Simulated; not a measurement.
# Cl2K4Be, a composed functional: a self-consistent calculation at fixed positions

Program: an electronic-structure code (development build), plane waves with its own PAW datasets. The cell is a known structure type with other elements put in, then strained and with its atoms displaced. It was generated, and needn't be a real material.

## Input

Lengths are in Å, energies in eV and positions fractional. Keys for the starting density, mixing and convergence are left out.

```yaml
crystal:
  lattice:
    - [5.57545, -0.073899, -0.064588]
    - [-2.851724, 5.075002, 0.050912]
    - [-0.054163, -3.32647, 8.447946]
  atoms:
    - { symbol: Cl, position: [0.084971, 0.162488, 0.235812] }
    - { symbol: Cl, position: [0.92213, 0.844719, 0.759373] }
    - { symbol: K, position: [0.375702, 0.744543, 0.123337] }
    - { symbol: K, position: [0.615456, 0.246854, 0.870198] }
    - { symbol: K, position: [0.205387, 0.417389, 0.623429] }
    - { symbol: K, position: [0.786287, 0.570799, 0.374562] }
    - { symbol: Be, position: [0.993357, 0.990917, 0.003806] }
kpoints:
  mp_grid: { grid: [2, 3, 1], shift: [0, 0, 0] }
magnetization:
  spin_polarized: false
scf:
  occupations: { method: fermi_dirac }
hamiltonian:
  pseudopotentials: { kind: paw }
  xc: { preset: r2scan0, exx: 0.103 }
basis:
  ecutwfc: 500
```

## Result

The hybrid ran on the mesh above. Its free energy and density were then corrected to a 4×4×2 mesh, by adding the change that an r2SCAN run showed between the two meshes.

- Free energy: -8432.7505 eV per cell, -1204.6786 eV per atom (its zero depends on the PAW datasets)
- Valence electrons: 52
- k-points at the start of the run: 4
- Spin: not polarised

Electrons near each atom are the smooth valence density's integral over a sphere (radii in Å: Cl 1.28, K 1.40, Be 1.31). The spheres may overlap, only waves up to 11 Å⁻¹ are summed, and the values aren't ionic charges.

| Atom | Electrons |
|---|---|
| Cl 1 | 6.28 |
| Cl 2 | 6.25 |
| K 3 | 7.85 |
| K 4 | 7.85 |
| K 5 | 7.81 |
| K 6 | 7.82 |
| Be 7 | 1.92 |

Long-wave Fourier components of the smooth valence density, as its integral over the cell times exp(-iG·r), in electrons:

| h k l | d, Å | Re | Im |
|---|---|---|---|
| 0 0 1 | 8.459 | 2.56 | 0.14 |
| 0 1 -1 | 4.934 | 4.88 | -0.17 |
| 1 -1 0 | 4.862 | 4.41 | -0.09 |
| 1 0 0 | 4.725 | 3.81 | -0.29 |
| 0 1 0 | 4.693 | -4.98 | -0.43 |
| 1 -1 1 | 4.559 | -3.82 | 0.10 |
| 1 0 -1 | 4.534 | -4.73 | -0.33 |
| 0 0 2 | 4.229 | -8.66 | -0.36 |
| 1 -1 -1 | 3.939 | -8.70 | 0.16 |
| 0 1 -2 | 3.931 | -9.60 | 0.65 |
| 1 0 1 | 3.810 | -9.00 | -0.28 |
| 0 1 1 | 3.588 | 12.8 | 1.02 |
| 1 0 -2 | 3.526 | 12.8 | 0.54 |
| 1 -1 2 | 3.495 | 13.2 | 0.08 |

This state isn't known to be the ground state.
